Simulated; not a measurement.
# Dy2Au2, r2SCAN +U: a self-consistent calculation at fixed positions

Program: an electronic-structure code (development build), plane waves with its own PAW datasets. The cell matches entry 1510119 of the Crystallography Open Database, at 0.982 times its volume per atom.

## Input

Lengths are in Å, energies in eV and positions fractional. Keys for the starting density, mixing and convergence are left out.

```yaml
crystal:
  lattice:
    - [3.53315332, 3.53315332, 0.0]
    - [0.0, 3.53315332, 3.53315332]
    - [3.53315332, 0.0, 3.53315332]
  atoms:
    - { symbol: Dy, position: [0.25, 0.25, 0.25], spin: 5.0 }
    - { symbol: Dy, position: [0.75, 0.75, 0.75], spin: 5.0 }
    - { symbol: Au, position: [0.0, 0.0, 0.0] }
    - { symbol: Au, position: [0.5, 0.5, 0.5] }
kpoints:
  mp_grid: { grid: [5, 5, 5], shift: [0.0, 0.0, 0.0] }
magnetization:
  spin_polarized: true
scf:
  occupations: { method: fermi_dirac, width: 0.012 }
hamiltonian:
  pseudopotentials: { kind: paw }
  xc: r2scan
  hubbard:
    projectors: all-electron-ortho-atomic
    sites: [{ species: Dy, l: f, u_eff: 7.02 }]
basis:
  ecutwfc: 500
```

## Result

- Free energy: -47566.2049 eV per cell, -11891.5512 eV per atom (its zero depends on the PAW datasets)
- Energy extrapolated to zero smearing: -47566.2039 eV per cell
- Valence electrons: 78
- k-points at the start of the run: 63 (the crystal's symmetry wasn't imposed)
- Spin: collinear
- Total spin moment of the cell: about 10.6 μB

Electrons near each atom are the smooth valence density's integral over a sphere (radii in Å: Dy 1.40, Au 1.40). The spheres may overlap, only waves up to 11 Å⁻¹ are summed, and the values aren't ionic charges. The spin moments are the program's own, from other spheres that don't overlap.

| Atom | Electrons | Spin moment, μB |
|---|---|---|
| Dy 1 | 17.73 | 5.13 |
| Dy 2 | 17.73 | 5.13 |
| Au 3 | 18.00 | 0.01 |
| Au 4 | 18.00 | 0.01 |

Long-wave Fourier components of the smooth valence density, as its integral over the cell times exp(-iG·r), in electrons:

| h k l | d, Å | Re | Im |
|---|---|---|---|
| 0 1 1 | 3.533 | -0.99 | 0.00 |
| 1 0 1 | 3.533 | -0.98 | 0.00 |
| 1 1 0 | 3.533 | -0.99 | 0.00 |
| 0 1 -1 | 2.498 | 40.8 | 0.00 |
| 1 0 -1 | 2.498 | 40.8 | 0.00 |
| 1 1 2 | 2.498 | 40.8 | 0.00 |
| 1 2 1 | 2.498 | 40.8 | 0.00 |
| 1 -1 0 | 2.498 | 40.8 | 0.00 |
| 2 1 1 | 2.498 | 40.8 | 0.00 |
| 0 1 2 | 2.131 | 0.00 | 0.03 |
| 0 2 1 | 2.131 | 0.00 | 0.03 |
| 1 1 -1 | 2.131 | 0.00 | 0.03 |
| 1 2 0 | 2.131 | 0.00 | -0.03 |
| 1 2 2 | 2.131 | 0.00 | -0.03 |

This state isn't known to be the ground state. An open f shell has many self-consistent states, and a run often ends in a higher one.
